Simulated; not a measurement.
# Se4Tl2Fe2, r2SCAN with spin-orbit coupling: a self-consistent calculation at fixed positions

Program: an electronic-structure code (development build), plane waves with its own PAW datasets. The cell is strained, with displaced atoms. It was generated, and needn't be a real material.

## Input

Lengths are in Å, energies in eV and positions fractional. Keys for the starting density, mixing and convergence are left out.

```yaml
crystal:
  lattice:
    - [0.014629, 5.707318, -0.089785]
    - [6.034908, -2.837707, -0.02297]
    - [3.45854, 0.111462, -6.372176]
  atoms:
    - { symbol: Se, position: [0.525686, 0.063668, 0.700569] }
    - { symbol: Se, position: [0.466383, 0.941738, 0.292901] }
    - { symbol: Tl, position: [0.195566, 0.333306, 0.371027] }
    - { symbol: Tl, position: [0.804506, 0.619708, 0.637337] }
    - { symbol: Fe, position: [0.23205, 0.008093, 0.010364], spin: 4, spin_axis: [0.47697, 0.01537, -0.87879] }
    - { symbol: Fe, position: [0.785248, 0.010196, 0.994284], spin: -4, spin_axis: [0.47697, 0.01537, -0.87879] }
    - { symbol: Se, position: [0.163621, 0.343155, 0.915785] }
    - { symbol: Se, position: [0.829797, 0.624445, 0.090137] }
kpoints:
  mp_grid: { grid: [4, 4, 3], shift: [0.5, 0.5, 0.5] }
magnetization:
  noncollinear: true
  spin_orbit: true
scf:
  occupations: { method: fermi_dirac }
hamiltonian:
  pseudopotentials: { kind: paw_fr }
  xc: r2scan
basis:
  ecutwfc: 500
```

## Result

- Free energy: -53722.7449 eV per cell, -6715.3431 eV per atom (its zero depends on the PAW datasets)
- Energy extrapolated to zero smearing: -53722.7408 eV per cell
- Valence electrons: 122
- k-points at the start of the run: 48
- Spin: spinor wavefunctions
- Total spin moment of the cell: about (0.0, 0.0, 0.0) μB

Electrons near each atom are the smooth valence density's integral over a sphere (radii in Å: Se 1.40, Tl 1.40, Fe 1.40). The spheres may overlap, only waves up to 11 Å⁻¹ are summed, and the values aren't ionic charges. The spin moments are the program's own, under a smooth weight round each atom that overlaps its neighbours', so an atom can show some of a neighbour's spin and they needn't add up to the total.

| Atom | Electrons | Spin moment (x, y, z), μB |
|---|---|---|
| Se 1 | 14.93 | 0.01, 0.00, -0.01 |
| Se 2 | 14.98 | 0.00, 0.00, 0.00 |
| Tl 3 | 11.12 | 0.00, 0.00, 0.00 |
| Tl 4 | 11.14 | 0.00, 0.00, 0.00 |
| Fe 5 | 15.50 | 1.53, 0.05, -2.82 |
| Fe 6 | 15.51 | -1.53, -0.05, 2.82 |
| Se 7 | 15.27 | -0.02, 0.00, 0.03 |
| Se 8 | 15.00 | 0.01, 0.00, -0.01 |

Long-wave Fourier components of the smooth valence density, as the integral over the cell of the density times exp(-iG·r), in electrons:

| h k l | d, Å | Re | Im |
|---|---|---|---|
| 0 0 1 | 6.330 | 30.8 | -0.68 |
| 0 1 1 | 5.616 | 23.6 | -2.73 |
| 0 1 0 | 5.278 | 23.7 | -5.68 |
| 1 -1 0 | 5.042 | -2.38 | -3.52 |
| 1 0 0 | 4.996 | -2.01 | -0.60 |
| 1 0 1 | 4.533 | 11.7 | 0.41 |
| 1 -1 -1 | 4.407 | 10.6 | 1.06 |
| 1 -1 1 | 3.601 | 14.0 | 0.38 |
| 0 1 2 | 3.594 | 23.9 | -0.81 |
| 1 0 -1 | 3.506 | 23.2 | -0.03 |
| 0 1 -1 | 3.333 | 2.68 | -0.50 |
| 1 1 1 | 3.296 | -11.6 | -1.20 |
| 1 -2 -1 | 3.272 | -13.1 | 0.79 |
| 0 0 2 | 3.165 | 13.1 | -1.74 |

This state isn't known to be the ground state.
